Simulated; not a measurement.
# Lu2Cr2O8, r2SCAN: a self-consistent calculation at fixed positions

Program: an electronic-structure code (development build), plane waves with its own PAW datasets. The cell is strained, with displaced atoms. It was generated, and needn't be a real material.

## Input

Lengths are in Å, energies in eV and positions fractional. Keys for the starting density, mixing and convergence are left out.

```yaml
crystal:
  lattice:
    - [-3.617922, 3.622413, 3.193601]
    - [3.61974, -3.622464, 3.19572]
    - [3.617336, 3.621879, -3.193659]
  atoms:
    - { symbol: Lu, position: [0.996813, 0.003525, 0.002267] }
    - { symbol: Lu, position: [0.763722, 0.247911, 0.497476] }
    - { symbol: Cr, position: [0.50037, 0.495178, 0.97924] }
    - { symbol: Cr, position: [0.25756, 0.769103, 0.50715] }
    - { symbol: O, position: [0.485037, 0.3111, 0.148154] }
    - { symbol: O, position: [0.105194, 0.401581, 0.323036] }
    - { symbol: O, position: [0.158196, 0.323558, 0.814066] }
    - { symbol: O, position: [0.08033, 0.752315, 0.68081] }
    - { symbol: O, position: [0.224829, 0.910472, 0.311289] }
    - { symbol: O, position: [0.670747, 0.48772, 0.831557] }
    - { symbol: O, position: [0.593943, 0.908948, 0.671996] }
    - { symbol: O, position: [0.662523, 0.847105, 0.182086] }
kpoints:
  mp_grid: { grid: [4, 4, 4], shift: [0.5, 0.5, 0.5] }
magnetization:
  spin_polarized: false
scf:
  occupations: { method: fermi_dirac, width: 0.0771 }
  lower_state_search: "off"
hamiltonian:
  pseudopotentials: { kind: paw }
  xc: r2scan
basis:
  ecutwfc: 500
```

## Result

- Free energy: -40811.8139 eV per cell, -3400.9845 eV per atom (its zero depends on the PAW datasets)
- Energy extrapolated to zero smearing: -40811.7112 eV per cell
- Valence electrons: 126
- k-points at the start of the run: 32
- Spin: not polarised

Electrons near each atom are the smooth valence density's integral over a sphere (radii in Å: Lu 1.40, Cr 1.40, O 0.95). The spheres may overlap, only waves up to 11 Å⁻¹ are summed, and the values aren't ionic charges.

| Atom | Electrons |
|---|---|
| Lu 1 | 22.71 |
| Lu 2 | 22.64 |
| Cr 3 | 16.82 |
| Cr 4 | 16.15 |
| O 5 | 5.72 |
| O 6 | 5.68 |
| O 7 | 5.79 |
| O 8 | 5.75 |
| O 9 | 5.76 |
| O 10 | 5.89 |
| O 11 | 5.77 |
| O 12 | 5.72 |

Long-wave Fourier components of the smooth valence density, as its integral over the cell times exp(-iG·r), in electrons:

| h k l | d, Å | Re | Im |
|---|---|---|---|
| 1 -1 0 | 5.120 | 1.37 | 2.16 |
| 0 0 1 | 5.120 | 0.93 | 1.52 |
| 0 1 -1 | 4.792 | 6.04 | 8.00 |
| 1 0 0 | 4.792 | 8.18 | 5.70 |
| 0 1 0 | 4.791 | 9.07 | -7.99 |
| 1 0 -1 | 4.788 | 5.10 | -4.80 |
| 1 -1 1 | 3.622 | 65.8 | -2.13 |
| 1 -1 -1 | 3.619 | 64.3 | -3.21 |
| 1 1 -1 | 3.195 | -0.37 | 1.69 |
| 1 -2 1 | 2.889 | 3.05 | 2.64 |
| 1 0 1 | 2.889 | -1.33 | -2.05 |
| 2 -1 0 | 2.889 | -2.32 | -0.97 |
| 0 1 -2 | 2.889 | 0.28 | 0.54 |
| 1 -2 0 | 2.888 | -2.69 | 2.06 |

This state isn't known to be the ground state.
